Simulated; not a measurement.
# Cu2Sc2O4, PBE: a self-consistent calculation at fixed positions

Program: an electronic-structure code (development build), plane waves with its own PAW datasets. The cell matches entry 4000159 of the Crystallography Open Database, at 1.019 times its volume per atom.

## Input

Lengths are in Å, energies in eV and positions fractional. Keys for the starting density, mixing and convergence are left out.

```yaml
crystal:
  lattice:
    - [1.618262, 2.802907, 0.0]
    - [-1.618262, 2.802907, 0.0]
    - [0.0, 0.0, 11.478367]
  atoms:
    - { symbol: Cu, position: [0.3333, 0.3334, 0.25] }
    - { symbol: Cu, position: [0.6666, 0.6667, 0.75] }
    - { symbol: Sc, position: [0.0, 0.0, 0.0] }
    - { symbol: Sc, position: [0.0, 0.0, 0.5] }
    - { symbol: O, position: [0.3333, 0.3334, 0.08945] }
    - { symbol: O, position: [0.6666, 0.6667, 0.58945] }
    - { symbol: O, position: [0.3333, 0.3334, 0.41055] }
    - { symbol: O, position: [0.6667, 0.6667, 0.91055] }
kpoints:
  mp_grid: { grid: [6, 6, 2], shift: [0.0, 0.0, 0.5] }
magnetization:
  spin_polarized: false
scf:
  occupations: { method: fermi_dirac }
  lower_state_search: "off"
hamiltonian:
  pseudopotentials: { kind: paw }
  xc: pbe
basis:
  ecutwfc: 420
```

## Result

- Free energy: -19800.7707 eV per cell, -2475.0963 eV per atom (its zero depends on the PAW datasets)
- Energy extrapolated to zero smearing: -19800.7707 eV per cell
- Valence electrons: 84
- k-points at the start of the run: 36
- Spin: not polarised

Electrons near each atom are the smooth valence density's integral over a sphere (radii in Å: Cu 1.40, Sc 1.40, O 0.95). The spheres may overlap, only waves up to 11 Å⁻¹ are summed, and the values aren't ionic charges.

| Atom | Electrons |
|---|---|
| Cu 1 | 18.94 |
| Cu 2 | 18.94 |
| Sc 3 | 9.91 |
| Sc 4 | 9.91 |
| O 5 | 5.76 |
| O 6 | 5.76 |
| O 7 | 5.76 |
| O 8 | 5.76 |

Long-wave Fourier components of the smooth valence density, as its integral over the cell times exp(-iG·r), in electrons:

| h k l | d, Å | Re | Im |
|---|---|---|---|
| 0 0 2 | 5.739 | -7.10 | 0.00 |
| 0 0 4 | 2.870 | 29.8 | 0.00 |
| 0 1 0 | 2.803 | -10.9 | 0.01 |
| 1 0 0 | 2.803 | -10.9 | -0.01 |
| 1 1 0 | 2.803 | -10.8 | 0.00 |
| 0 1 1 | 2.723 | -31.7 | 0.01 |
| 0 1 -1 | 2.723 | 31.7 | -0.01 |
| 1 0 1 | 2.723 | -31.7 | -0.01 |
| 1 0 -1 | 2.723 | 31.7 | 0.01 |
| 1 1 1 | 2.723 | 31.7 | 0.00 |
| 1 1 -1 | 2.723 | -31.8 | 0.00 |
| 0 1 2 | 2.519 | 20.6 | 0.00 |
| 0 1 -2 | 2.519 | 20.6 | 0.00 |
| 1 0 2 | 2.519 | 20.6 | 0.01 |

This state isn't known to be the ground state.
